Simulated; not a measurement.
# Th4Te2N4, r2SCAN: a self-consistent calculation at fixed positions

Program: an electronic-structure code (development build), plane waves with its own PAW datasets. The cell is strained, with displaced atoms. It was generated, and needn't be a real material.

## Input

Lengths are in Å, energies in eV and positions fractional. Keys for the starting density, mixing and convergence are left out.

```yaml
crystal:
  lattice:
    - [0.000289, 8.349987, -0.001129]
    - [4.175291, 0.000144, -9.8e-05]
    - [2.087873, 2.088466, -6.636507]
  atoms:
    - { symbol: Th, position: [0.173269, 0.371064, 0.294591] }
    - { symbol: Th, position: [0.673144, 0.338058, 0.321852] }
    - { symbol: Th, position: [0.32976, 0.637059, 0.687058] }
    - { symbol: Th, position: [0.834489, 0.664085, 0.684521] }
    - { symbol: Te, position: [0.995473, 0.005118, 0.995273] }
    - { symbol: Te, position: [0.509508, 0.006262, 0.980007] }
    - { symbol: "N", position: [0.119817, 0.749537, 0.496677] }
    - { symbol: "N", position: [0.626456, 0.768572, 0.501802] }
    - { symbol: "N", position: [0.379131, 0.234113, 0.49819] }
    - { symbol: "N", position: [0.877301, 0.23811, 0.492453] }
kpoints:
  mp_grid: { grid: [3, 5, 3], shift: [0.0, 0.0, 0.0] }
magnetization:
  spin_polarized: false
scf:
  occupations: { method: gaussian, width: 0.0156 }
  lower_state_search: "off"
hamiltonian:
  pseudopotentials: { kind: paw }
  xc: r2scan
basis:
  ecutwfc: 500
```

## Result

- Free energy: -68526.5848 eV per cell, -6852.6585 eV per atom (its zero depends on the PAW datasets)
- Energy extrapolated to zero smearing: -68526.5848 eV per cell
- Valence electrons: 100
- k-points at the start of the run: 23
- Spin: not polarised

Electrons near each atom are the smooth valence density's integral over a sphere (radii in Å: Th 1.40, Te 1.40, N 1.02). The spheres may overlap, only waves up to 11 Å⁻¹ are summed, and the values aren't ionic charges.

| Atom | Electrons |
|---|---|
| Th 1 | 8.47 |
| Th 2 | 8.60 |
| Th 3 | 8.52 |
| Th 4 | 8.57 |
| Te 5 | 14.21 |
| Te 6 | 14.20 |
| N 7 | 4.89 |
| N 8 | 4.93 |
| N 9 | 4.89 |
| N 10 | 4.93 |

Long-wave Fourier components of the smooth valence density, as its integral over the cell times exp(-iG·r), in electrons:

| h k l | d, Å | Re | Im |
|---|---|---|---|
| 1 0 0 | 7.965 | 0.35 | 1.36 |
| 0 0 1 | 6.636 | -4.85 | 1.68 |
| 1 0 1 | 6.074 | 0.12 | -1.87 |
| 1 0 -1 | 4.479 | 0.70 | 1.32 |
| 0 1 1 | 3.983 | 9.55 | 0.94 |
| 2 0 1 | 3.983 | 9.27 | 1.23 |
| 0 1 0 | 3.983 | 10.4 | -0.57 |
| 2 0 0 | 3.982 | 10.9 | -0.28 |
| 1 1 1 | 3.698 | -0.22 | -1.31 |
| 1 -1 0 | 3.698 | -0.70 | 1.77 |
| 1 0 2 | 3.453 | -1.42 | -0.19 |
| 1 1 0 | 3.440 | -0.33 | 3.38 |
| 1 -1 -1 | 3.440 | 0.46 | 0.73 |
| 0 0 2 | 3.318 | 22.4 | 3.12 |

This state isn't known to be the ground state.
